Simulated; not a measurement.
# Tl2O4P2, PBE: a self-consistent calculation at fixed positions

Program: an electronic-structure code (development build), plane waves with its own PAW datasets. The cell is a known structure type with other elements put in, then strained and with its atoms displaced. It was generated, and needn't be a real material.

## Input

Lengths are in Å, energies in eV and positions fractional. Keys for the starting density, mixing and convergence are left out.

```yaml
crystal:
  lattice:
    - [3.88168, 0.015501, -0.00282]
    - [0.015501, 3.903592, 0.040732]
    - [-0.005646, 0.081543, 7.757895]
  atoms:
    - { symbol: Tl, position: [0.24483, 0.245989, 0.155955] }
    - { symbol: Tl, position: [0.738991, 0.750077, 0.850061] }
    - { symbol: O, position: [0.747704, 0.242832, 0.502733] }
    - { symbol: O, position: [0.250692, 0.743774, 0.500545] }
    - { symbol: O, position: [0.747853, 0.258426, 0.003498] }
    - { symbol: O, position: [0.242194, 0.753709, 0.998811] }
    - { symbol: P, position: [0.24809, 0.265759, 0.628289] }
    - { symbol: P, position: [0.755849, 0.746804, 0.373119] }
kpoints:
  mp_grid: { grid: [5, 5, 3], shift: [0.5, 0.0, 0.5] }
magnetization:
  spin_polarized: false
scf:
  occupations: { method: fermi_dirac }
  lower_state_search: "off"
hamiltonian:
  pseudopotentials: { kind: paw }
  xc: pbe
basis:
  ecutwfc: 420
```

## Result

- Free energy: -26660.2097 eV per cell, -3332.5262 eV per atom (its zero depends on the PAW datasets)
- Energy extrapolated to zero smearing: -26660.1672 eV per cell
- Valence electrons: 60
- k-points at the start of the run: 38
- Spin: not polarised

Electrons near each atom are the smooth valence density's integral over a sphere (radii in Å: Tl 1.40, O 0.95, P 1.39). The spheres may overlap, only waves up to 11 Å⁻¹ are summed, and the values aren't ionic charges.

| Atom | Electrons |
|---|---|
| Tl 1 | 11.31 |
| Tl 2 | 11.32 |
| O 3 | 5.48 |
| O 4 | 5.49 |
| O 5 | 5.59 |
| O 6 | 5.59 |
| P 7 | 4.04 |
| P 8 | 4.01 |

Long-wave Fourier components of the smooth valence density, as its integral over the cell times exp(-iG·r), in electrons:

| h k l | d, Å | Re | Im |
|---|---|---|---|
| 0 0 1 | 7.757 | 7.64 | -0.19 |
| 0 1 0 | 3.903 | -0.18 | 0.02 |
| 1 0 0 | 3.882 | -0.11 | -0.02 |
| 0 0 2 | 3.878 | 13.7 | -0.12 |
| 0 1 1 | 3.516 | -10.1 | -0.04 |
| 1 0 -1 | 3.473 | 9.91 | 0.93 |
| 1 0 1 | 3.469 | -9.87 | -0.47 |
| 0 1 -1 | 3.457 | 10.2 | 0.50 |
| 0 1 2 | 2.780 | -14.9 | 0.43 |
| 1 1 0 | 2.763 | 1.55 | -0.34 |
| 1 0 -2 | 2.746 | 13.9 | 1.03 |
| 1 0 2 | 2.741 | -13.6 | -0.09 |
| 1 -1 0 | 2.741 | -1.61 | 0.26 |
| 0 1 -2 | 2.723 | 14.2 | 0.52 |

This state isn't known to be the ground state.
